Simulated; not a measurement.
# ReCl3, a composed functional: a self-consistent calculation at fixed positions

Program: an electronic-structure code (development build), plane waves with its own PAW datasets. The system is an isolated atom, molecule or cluster in a periodic box.

## Input

Lengths are in Å, energies in eV and positions fractional. Keys for the starting density, mixing and convergence are left out.

```yaml
crystal:
  lattice:
    - [15.635351, 0.0, 0.0]
    - [0.0, 15.247426, 0.0]
    - [0.0, 0.0, 12.001448]
  atoms:
    - { symbol: Re, position: [0.504138501, 0.466547253, 0.50802688] }
    - { symbol: Cl, position: [0.634422025, 0.374879012, 0.476270854] }
    - { symbol: Cl, position: [0.365577975, 0.393127747, 0.511374427] }
    - { symbol: Cl, position: [0.515431493, 0.625120988, 0.523729146] }
kpoints:
  mp_grid: { grid: [1, 1, 1], shift: [0.0, 0.0, 0.0] }
magnetization:
  spin_polarized: false
scf:
  occupations: { method: gaussian, width: 0.1508 }
  lower_state_search: "off"
hamiltonian:
  pseudopotentials: { kind: paw }
  xc:
    exchange: { pbe: { weight: 1.0, kappa: 1.065, mu: 0.1531 } }
    correlation: pbe
basis:
  ecutwfc: 420
```

## Result

- Free energy: -13966.0293 eV per cell, -3491.5073 eV per atom (its zero depends on the PAW datasets)
- Energy extrapolated to zero smearing: -13965.9134 eV per cell
- Valence electrons: 36
- k-points at the start of the run: 1
- Spin: not polarised

Electrons near each atom are the smooth valence density's integral over a sphere (radii in Å: Re 1.40, Cl 1.28). The spheres may overlap, only waves up to 11 Å⁻¹ are summed, and the values aren't ionic charges.

| Atom | Electrons |
|---|---|
| Re 1 | 13.05 |
| Cl 2 | 6.07 |
| Cl 3 | 6.09 |
| Cl 4 | 6.09 |

Long-wave Fourier components of the smooth valence density, as its integral over the cell times exp(-iG·r), in electrons:

| h k l | d, Å | Re | Im |
|---|---|---|---|
| 1 0 0 | 15.635 | -30.4 | 1.05 |
| 0 1 0 | 15.247 | -29.2 | -7.29 |
| 0 0 1 | 12.001 | -34.1 | 1.18 |
| 1 1 0 | 10.916 | 25.1 | 3.71 |
| 1 -1 0 | 10.916 | 25.0 | -4.60 |
| 1 0 1 | 9.520 | 29.8 | -2.27 |
| 1 0 -1 | 9.520 | 27.9 | 0.36 |
| 0 1 1 | 9.431 | 26.8 | 5.90 |
| 0 1 -1 | 9.431 | 28.6 | 7.97 |
| 1 1 1 | 8.075 | -23.7 | -3.23 |
| 1 1 -1 | 8.075 | -23.9 | -3.93 |
| 1 -1 1 | 8.075 | -25.2 | 6.24 |
| 1 -1 -1 | 8.075 | -22.3 | 2.48 |
| 2 0 0 | 7.818 | 18.1 | -1.92 |

This state isn't known to be the ground state.
